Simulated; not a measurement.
# Sb2Rb2Br6, PBE: a self-consistent calculation at fixed positions

Program: an electronic-structure code (development build), plane waves with its own PAW datasets. The cell is a known structure type with other elements put in, at an estimated volume. It was generated, and needn't be a real material.

## Input

Lengths are in Å, energies in eV and positions fractional. Keys for the starting density, mixing and convergence are left out.

```yaml
crystal:
  lattice:
    - [7.734704, 0.0, 0.0]
    - [-3.867352, 6.698454, 0.0]
    - [0.0, 0.0, 6.556957]
  atoms:
    - { symbol: Sb, position: [0.0, 0.0, 0.0] }
    - { symbol: Sb, position: [0.0, 0.0, 0.5] }
    - { symbol: Rb, position: [0.3333, 0.6667, 0.75] }
    - { symbol: Rb, position: [0.6666, 0.3333, 0.25] }
    - { symbol: Br, position: [0.1666, 0.3332, 0.25] }
    - { symbol: Br, position: [0.8334, 0.1666, 0.75] }
    - { symbol: Br, position: [0.6668, 0.8334, 0.25] }
    - { symbol: Br, position: [0.8334, 0.6668, 0.75] }
    - { symbol: Br, position: [0.1666, 0.8334, 0.25] }
    - { symbol: Br, position: [0.3332, 0.1666, 0.75] }
kpoints:
  mp_grid: { grid: [3, 3, 3], shift: [0.0, 0.0, 0.0] }
magnetization:
  spin_polarized: false
scf:
  occupations: { method: fermi_dirac, width: 0.0586 }
  lower_state_search: "off"
hamiltonian:
  pseudopotentials: { kind: paw }
  xc: pbe
basis:
  ecutwfc: 420
```

## Result

- Free energy: -36208.9473 eV per cell, -3620.8947 eV per atom (its zero depends on the PAW datasets)
- Energy extrapolated to zero smearing: -36208.9170 eV per cell
- Valence electrons: 90
- k-points at the start of the run: 8
- Spin: not polarised

Electrons near each atom are the smooth valence density's integral over a sphere (radii in Å: Sb 1.40, Rb 1.40, Br 1.40). The spheres may overlap, only waves up to 11 Å⁻¹ are summed, and the values aren't ionic charges.

| Atom | Electrons |
|---|---|
| Sb 1 | 13.03 |
| Sb 2 | 13.03 |
| Rb 3 | 7.43 |
| Rb 4 | 7.43 |
| Br 5 | 6.11 |
| Br 6 | 6.11 |
| Br 7 | 6.11 |
| Br 8 | 6.11 |
| Br 9 | 6.11 |
| Br 10 | 6.11 |

Long-wave Fourier components of the smooth valence density, as its integral over the cell times exp(-iG·r), in electrons:

| h k l | d, Å | Re | Im |
|---|---|---|---|
| 0 1 0 | 6.699 | 24.7 | 0.00 |
| 1 0 0 | 6.699 | 24.7 | 0.00 |
| 1 -1 0 | 6.699 | 24.7 | 0.00 |
| 0 1 1 | 4.686 | -2.14 | 0.00 |
| 0 1 -1 | 4.686 | 2.14 | 0.00 |
| 1 0 1 | 4.686 | 2.13 | 0.00 |
| 1 0 -1 | 4.686 | -2.13 | 0.00 |
| 1 -1 1 | 4.686 | -2.13 | 0.00 |
| 1 -1 -1 | 4.686 | 2.13 | 0.00 |
| 1 1 0 | 3.867 | 23.6 | 0.00 |
| 1 -2 0 | 3.867 | 23.6 | 0.00 |
| 2 -1 0 | 3.867 | 23.6 | 0.01 |
| 0 2 0 | 3.349 | 4.24 | 0.00 |
| 2 0 0 | 3.349 | 4.25 | 0.00 |

This state isn't known to be the ground state.
